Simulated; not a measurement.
# ScI2Sb2, r2SCAN: a self-consistent calculation at fixed positions

Program: an electronic-structure code (development build), plane waves with its own PAW datasets. The cell is a known structure type with other elements put in, at an estimated volume. It was generated, and needn't be a real material.

## Input

Lengths are in Å, energies in eV and positions fractional. Keys for the starting density, mixing and convergence are left out.

```yaml
crystal:
  lattice:
    - [5.224951, 0.0, 0.0]
    - [-2.612475, 4.524942, 0.0]
    - [0.0, 0.0, 8.498954]
  atoms:
    - { symbol: Sc, position: [0.0, 0.0, 0.0] }
    - { symbol: I, position: [0.3333, 0.6667, 0.6315] }
    - { symbol: I, position: [0.6667, 0.3333, 0.3685] }
    - { symbol: Sb, position: [0.3333, 0.6667, 0.246] }
    - { symbol: Sb, position: [0.6667, 0.3333, 0.754] }
kpoints:
  mp_grid: { grid: [4, 4, 2], shift: [0.0, 0.0, 0.0] }
magnetization:
  spin_polarized: false
scf:
  occupations: { method: fermi_dirac }
  lower_state_search: "off"
hamiltonian:
  pseudopotentials: { kind: paw }
  xc: r2scan
basis:
  ecutwfc: 500
```

## Result

- Free energy: -30191.7460 eV per cell, -6038.3492 eV per atom (its zero depends on the PAW datasets)
- Energy extrapolated to zero smearing: -30191.6291 eV per cell
- Valence electrons: 75
- k-points at the start of the run: 14
- Spin: not polarised

Electrons near each atom are the smooth valence density's integral over a sphere (radii in Å: Sc 1.40, I 1.40, Sb 1.40). The spheres may overlap, only waves up to 11 Å⁻¹ are summed, and the values aren't ionic charges.

| Atom | Electrons |
|---|---|
| Sc 1 | 9.12 |
| I 2 | 15.02 |
| I 3 | 15.02 |
| Sb 4 | 12.87 |
| Sb 5 | 12.87 |

Long-wave Fourier components of the smooth valence density, as its integral over the cell times exp(-iG·r), in electrons:

| h k l | d, Å | Re | Im |
|---|---|---|---|
| 0 0 1 | 8.499 | -10.7 | 0.00 |
| 0 1 0 | 4.525 | -16.6 | 0.00 |
| 1 0 0 | 4.525 | -16.6 | 0.00 |
| 1 -1 0 | 4.525 | -16.7 | 0.00 |
| 0 0 2 | 4.250 | -16.5 | 0.00 |
| 0 1 1 | 3.994 | 18.5 | 0.00 |
| 0 1 -1 | 3.994 | 12.7 | 0.00 |
| 1 0 1 | 3.994 | 12.7 | 0.00 |
| 1 0 -1 | 3.994 | 18.5 | 0.00 |
| 1 -1 1 | 3.994 | 18.5 | 0.00 |
| 1 -1 -1 | 3.994 | 12.7 | 0.00 |
| 0 1 2 | 3.098 | 34.9 | 0.00 |
| 0 1 -2 | 3.098 | -2.42 | 0.00 |
| 1 0 2 | 3.098 | -2.42 | 0.00 |

This state isn't known to be the ground state.
